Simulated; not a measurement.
# Ti4Re2Si4, PBE: a self-consistent calculation at fixed positions

Program: an electronic-structure code (development build), plane waves with its own PAW datasets. The cell is a known structure type with other elements put in, then strained and with its atoms displaced. It was generated, and needn't be a real material.

## Input

Lengths are in Å, energies in eV and positions fractional. Keys for the starting density, mixing and convergence are left out.

```yaml
crystal:
  lattice:
    - [6.407466, 0.018363, 0.016675]
    - [0.018363, 6.392005, -0.113163]
    - [0.009016, -0.061186, 3.462745]
  atoms:
    - { symbol: Ti, position: [0.130255, 0.678307, 0.570735] }
    - { symbol: Ti, position: [0.339581, 0.141729, 0.431877] }
    - { symbol: Ti, position: [0.845663, 0.306047, 0.451068] }
    - { symbol: Ti, position: [0.680373, 0.799944, 0.453891] }
    - { symbol: Re, position: [0.939427, 0.998114, 0.976295] }
    - { symbol: Re, position: [0.492396, 0.513739, 0.957666] }
    - { symbol: Si, position: [0.417833, 0.903708, 0.052467] }
    - { symbol: Si, position: [0.103422, 0.427949, 0.045773] }
    - { symbol: Si, position: [0.572827, 0.113358, 0.948495] }
    - { symbol: Si, position: [0.901979, 0.615076, 0.002208] }
kpoints:
  mp_grid: { grid: [3, 3, 5], shift: [0.0, 0.5, 0.0] }
magnetization:
  spin_polarized: false
scf:
  occupations: { method: gaussian, width: 0.2575 }
  lower_state_search: "off"
hamiltonian:
  pseudopotentials: { kind: paw }
  xc: pbe
basis:
  ecutwfc: 420
```

## Result

- Free energy: -34271.5444 eV per cell, -3427.1544 eV per atom (its zero depends on the PAW datasets)
- Energy extrapolated to zero smearing: -34271.4524 eV per cell
- Valence electrons: 94
- k-points at the start of the run: 23
- Spin: not polarised

Electrons near each atom are the smooth valence density's integral over a sphere (radii in Å: Ti 1.40, Re 1.40, Si 1.40). The spheres may overlap, only waves up to 11 Å⁻¹ are summed, and the values aren't ionic charges.

| Atom | Electrons |
|---|---|
| Ti 1 | 11.54 |
| Ti 2 | 11.56 |
| Ti 3 | 11.22 |
| Ti 4 | 11.42 |
| Re 5 | 13.76 |
| Re 6 | 13.58 |
| Si 7 | 4.87 |
| Si 8 | 4.58 |
| Si 9 | 4.79 |
| Si 10 | 4.91 |

Long-wave Fourier components of the smooth valence density, as its integral over the cell times exp(-iG·r), in electrons:

| h k l | d, Å | Re | Im |
|---|---|---|---|
| 1 0 0 | 6.407 | 1.68 | 5.61 |
| 0 1 0 | 6.389 | 1.49 | 3.17 |
| 1 1 0 | 4.537 | 5.28 | 3.60 |
| 1 -1 0 | 4.511 | 7.34 | 2.02 |
| 0 0 1 | 3.461 | -5.74 | -1.36 |
| 2 0 0 | 3.204 | 6.24 | 7.68 |
| 0 2 0 | 3.195 | 0.92 | -5.89 |
| 0 1 -1 | 3.089 | 4.36 | 4.09 |
| 1 0 1 | 3.052 | 0.17 | 3.22 |
| 1 0 -1 | 3.038 | -5.01 | -1.21 |
| 0 1 1 | 2.999 | -6.17 | -3.83 |
| 2 1 0 | 2.871 | 16.6 | 9.01 |
| 1 2 0 | 2.866 | -18.8 | -0.95 |
| 2 -1 0 | 2.857 | -24.5 | 7.42 |

This state isn't known to be the ground state.
